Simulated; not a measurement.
# Ge2Na2N2, a composed functional: a self-consistent calculation at fixed positions

Program: an electronic-structure code (development build), plane waves with its own PAW datasets. The cell is a known structure type with other elements put in, then strained and with its atoms displaced. It was generated, and needn't be a real material.

## Input

Lengths are in Å, energies in eV and positions fractional. Keys for the starting density, mixing and convergence are left out.

```yaml
crystal:
  lattice:
    - [1.571927, 2.770864, 0.01934]
    - [-1.526171, 2.744447, 0.036037]
    - [-0.054605, 0.104557, 10.02799]
  atoms:
    - { symbol: Ge, position: [0.019562, 0.976797, 0.001941] }
    - { symbol: Ge, position: [0.007443, 0.008691, 0.501798] }
    - { symbol: Na, position: [0.311208, 0.379345, 0.240129] }
    - { symbol: Na, position: [0.6856, 0.665421, 0.747364] }
    - { symbol: "N", position: [0.670052, 0.616536, 0.106872] }
    - { symbol: "N", position: [0.362087, 0.311217, 0.596854] }
kpoints:
  mp_grid: { grid: [7, 7, 2], shift: [0.5, 0.0, 0.5] }
magnetization:
  spin_polarized: false
scf:
  occupations: { method: methfessel_paxton, width: 0.0807 }
  lower_state_search: "off"
hamiltonian:
  pseudopotentials: { kind: paw }
  xc: { exchange: { rpw86: 0.7, b88: 0.3 }, correlation: pbesol }
basis:
  ecutwfc: 420
```

## Result

- Free energy: -12419.6140 eV per cell, -2069.9357 eV per atom (its zero depends on the PAW datasets)
- Energy extrapolated to zero smearing: -12419.6140 eV per cell
- Valence electrons: 56
- k-points at the start of the run: 49
- Spin: not polarised

Electrons near each atom are the smooth valence density's integral over a sphere (radii in Å: Ge 1.40, Na 1.40, N 1.02). The spheres may overlap, only waves up to 11 Å⁻¹ are summed, and the values aren't ionic charges.

| Atom | Electrons |
|---|---|
| Ge 1 | 13.15 |
| Ge 2 | 13.24 |
| Na 3 | 8.69 |
| Na 4 | 8.57 |
| N 5 | 4.86 |
| N 6 | 4.88 |

Long-wave Fourier components of the smooth valence density, as its integral over the cell times exp(-iG·r), in electrons:

| h k l | d, Å | Re | Im |
|---|---|---|---|
| 0 0 1 | 10.026 | 0.20 | -0.26 |
| 0 0 2 | 5.013 | 10.7 | -10.2 |
| 0 0 3 | 3.342 | -1.57 | 0.09 |
| 1 1 0 | 2.757 | 10.0 | -0.19 |
| 1 0 0 | 2.720 | 9.70 | -1.25 |
| 0 1 0 | 2.681 | 6.68 | 1.11 |
| 1 1 1 | 2.672 | 8.03 | -5.00 |
| 1 1 -1 | 2.644 | -6.82 | -1.23 |
| 1 0 1 | 2.626 | -8.20 | 2.60 |
| 1 0 -1 | 2.625 | 8.84 | 3.33 |
| 0 1 1 | 2.603 | -7.92 | 7.52 |
| 0 1 -1 | 2.578 | 5.59 | 3.23 |
| 0 0 4 | 2.506 | 24.2 | -1.63 |
| 1 1 2 | 2.437 | 22.4 | 0.96 |

This state isn't known to be the ground state.
